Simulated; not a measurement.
# Gd9V8Si12, a composed functional: a self-consistent calculation at fixed positions

Program: an electronic-structure code (development build), plane waves with its own PAW datasets. The cell is a crystal's, with a point defect. It was generated, and needn't be a real material.

## Input

Lengths are in Å, energies in eV and positions fractional. Keys for the starting density, mixing and convergence are left out.

```yaml
crystal:
  lattice:
    - [-2.018328, 5.168075, 7.310591]
    - [8.50604, 0.042859, 0.099962]
    - [2.069304, 4.896407, -7.099888]
  atoms:
    - { symbol: Gd, position: [0.998933, 0.002339, 0.996463] }
    - { symbol: Gd, position: [0.998991, 0.505314, 0.995739] }
    - { symbol: Gd, position: [0.26702, 0.140142, 0.727666] }
    - { symbol: Gd, position: [0.277536, 0.647718, 0.732212] }
    - { symbol: Gd, position: [0.724966, 0.369897, 0.275769] }
    - { symbol: Gd, position: [0.721723, 0.857834, 0.27165] }
    - { symbol: Gd, position: [0.669422, 0.25697, 0.666824] }
    - { symbol: Gd, position: [0.673088, 0.75523, 0.672169] }
    - { symbol: Gd, position: [0.324373, 0.255011, 0.330593] }
    - { symbol: V, position: [0.432049, 0.077989, 0.092331] }
    - { symbol: V, position: [0.430096, 0.584212, 0.100157] }
    - { symbol: V, position: [0.900164, 0.082631, 0.557953] }
    - { symbol: V, position: [0.900638, 0.589194, 0.564625] }
    - { symbol: V, position: [0.564149, 0.419196, 0.897568] }
    - { symbol: V, position: [0.561981, 0.918492, 0.898391] }
    - { symbol: V, position: [0.0982, 0.41808, 0.433561] }
    - { symbol: V, position: [0.093318, 0.919321, 0.434235] }
    - { symbol: Si, position: [0.724447, 0.172864, 0.018251] }
    - { symbol: Si, position: [0.730473, 0.679245, 0.018426] }
    - { symbol: Si, position: [0.967763, 0.170144, 0.266401] }
    - { symbol: Si, position: [0.986791, 0.682293, 0.269431] }
    - { symbol: Si, position: [0.265245, 0.329102, 0.97635] }
    - { symbol: Si, position: [0.262291, 0.824362, 0.976298] }
    - { symbol: Si, position: [0.0255, 0.325949, 0.728488] }
    - { symbol: Si, position: [0.018085, 0.824936, 0.726958] }
    - { symbol: Si, position: [0.407607, 0.449857, 0.593518] }
    - { symbol: Si, position: [0.412112, 0.954142, 0.594083] }
    - { symbol: Si, position: [0.598053, 0.049193, 0.408995] }
    - { symbol: Si, position: [0.591597, 0.548641, 0.416332] }
kpoints:
  mp_grid: { grid: [2, 3, 3], shift: [0.0, 0.0, 0.0] }
magnetization:
  spin_polarized: false
scf:
  occupations: { method: gaussian, width: 0.0783 }
  lower_state_search: "off"
hamiltonian:
  pseudopotentials: { kind: paw }
  xc: { exchange: b88, correlation: lyp }
basis:
  ecutwfc: 420
```

## Result

- Free energy: -115150.5833 eV per cell, -3970.7098 eV per atom (its zero depends on the PAW datasets)
- Energy extrapolated to zero smearing: -115150.4757 eV per cell
- Valence electrons: 314
- k-points at the start of the run: 10
- Spin: not polarised

Electrons near each atom are the smooth valence density's integral over a sphere (radii in Å: Gd 1.40, V 1.40, Si 1.40). The spheres may overlap, only waves up to 11 Å⁻¹ are summed, and the values aren't ionic charges.

| Atom | Electrons |
|---|---|
| Gd 1 | 15.79 |
| Gd 2 | 15.79 |
| Gd 3 | 15.96 |
| Gd 4 | 15.95 |
| Gd 5 | 15.94 |
| Gd 6 | 15.96 |
| Gd 7 | 15.93 |
| Gd 8 | 15.92 |
| Gd 9 | 15.92 |
| V 10 | 11.96 |
| V 11 | 11.97 |
| V 12 | 12.03 |
| V 13 | 12.01 |
| V 14 | 12.01 |
| V 15 | 12.06 |
| V 16 | 11.96 |
| V 17 | 11.98 |
| Si 18 | 3.44 |
| Si 19 | 3.41 |
| Si 20 | 3.43 |
| Si 21 | 3.33 |
| Si 22 | 3.43 |
| Si 23 | 3.37 |
| Si 24 | 3.43 |
| Si 25 | 3.48 |
| Si 26 | 3.48 |
| Si 27 | 3.43 |
| Si 28 | 3.45 |
| Si 29 | 3.48 |

Long-wave Fourier components of the smooth valence density, as its integral over the cell times exp(-iG·r), in electrons:

| h k l | d, Å | Re | Im |
|---|---|---|---|
| 1 0 0 | 8.418 | -4.53 | 14.3 |
| 0 1 0 | 8.209 | -0.23 | -13.9 |
| 0 0 1 | 8.100 | -5.14 | 15.8 |
| 1 0 -1 | 7.224 | -31.9 | -1.76 |
| 1 -1 0 | 6.320 | 15.5 | -7.10 |
| 0 1 1 | 6.304 | -12.9 | 10.0 |
| 1 -1 -1 | 6.304 | -3.53 | 16.2 |
| 1 1 0 | 5.516 | -12.8 | 6.02 |
| 0 1 -1 | 5.345 | 13.2 | 7.18 |
| 1 0 1 | 5.029 | -11.6 | -14.4 |
| 1 1 -1 | 4.832 | -1.15 | -14.3 |
| 2 0 -1 | 4.415 | 28.7 | 12.0 |
| 1 1 1 | 4.328 | 10.8 | 6.90 |
| 2 -1 -1 | 4.328 | 11.4 | -5.86 |

This state isn't known to be the ground state.
